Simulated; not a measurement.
# Nb2P2S2, r2SCAN: a self-consistent calculation at fixed positions

Program: an electronic-structure code (development build), plane waves with its own PAW datasets. The cell matches entry 4343765 of the Crystallography Open Database, at 0.981 times its volume per atom.

## Input

Lengths are in Å, energies in eV and positions fractional. Keys for the starting density, mixing and convergence are left out.

```yaml
crystal:
  lattice:
    - [0.0, 0.0, 4.695458]
    - [3.416504, 0.0, 0.0]
    - [1.708252, 5.902861, -2.347729]
  atoms:
    - { symbol: Nb, position: [0.6232, 0.8768, 0.2464] }
    - { symbol: Nb, position: [0.3768, 0.1232, 0.7536] }
    - { symbol: P, position: [0.235, 0.5, 0.0] }
    - { symbol: P, position: [0.765, 0.5, 0.0] }
    - { symbol: S, position: [0.212, 0.788, 0.424] }
    - { symbol: S, position: [0.788, 0.212, 0.576] }
kpoints:
  mp_grid: { grid: [4, 6, 3], shift: [0.5, 0.0, 0.5] }
magnetization:
  spin_polarized: false
scf:
  occupations: { method: fermi_dirac, width: 0.0304 }
  lower_state_search: "off"
hamiltonian:
  pseudopotentials: { kind: paw }
  xc: r2scan
basis:
  ecutwfc: 500
```

## Result

- Free energy: -12462.9593 eV per cell, -2077.1599 eV per atom (its zero depends on the PAW datasets)
- Energy extrapolated to zero smearing: -12462.9554 eV per cell
- Valence electrons: 48
- k-points at the start of the run: 36
- Spin: not polarised

Electrons near each atom are the smooth valence density's integral over a sphere (radii in Å: Nb 1.40, P 1.39, S 1.32). The spheres may overlap, only waves up to 11 Å⁻¹ are summed, and the values aren't ionic charges.

| Atom | Electrons |
|---|---|
| Nb 1 | 11.48 |
| Nb 2 | 11.48 |
| P 3 | 5.00 |
| P 4 | 5.00 |
| S 5 | 5.52 |
| S 6 | 5.52 |

Long-wave Fourier components of the smooth valence density, as its integral over the cell times exp(-iG·r), in electrons:

| h k l | d, Å | Re | Im |
|---|---|---|---|
| 0 0 1 | 5.903 | -0.45 | 0.00 |
| 1 0 0 | 4.363 | -10.8 | 0.00 |
| 1 0 -1 | 4.363 | -10.8 | 0.00 |
| 0 1 0 | 3.282 | 7.82 | 0.00 |
| 0 1 1 | 3.282 | 7.82 | 0.00 |
| 1 0 1 | 3.016 | 5.92 | 0.00 |
| 1 0 -2 | 3.016 | 5.92 | 0.00 |
| 0 0 2 | 2.951 | -6.77 | 0.00 |
| 1 1 0 | 2.763 | -8.00 | 0.00 |
| 1 -1 -1 | 2.763 | -8.00 | 0.00 |
| 0 1 2 | 2.580 | -12.4 | 0.00 |
| 0 1 -1 | 2.580 | -12.4 | 0.00 |
| 1 1 -1 | 2.502 | -3.65 | 0.00 |
| 1 -1 0 | 2.502 | -3.65 | 0.00 |

This state isn't known to be the ground state.
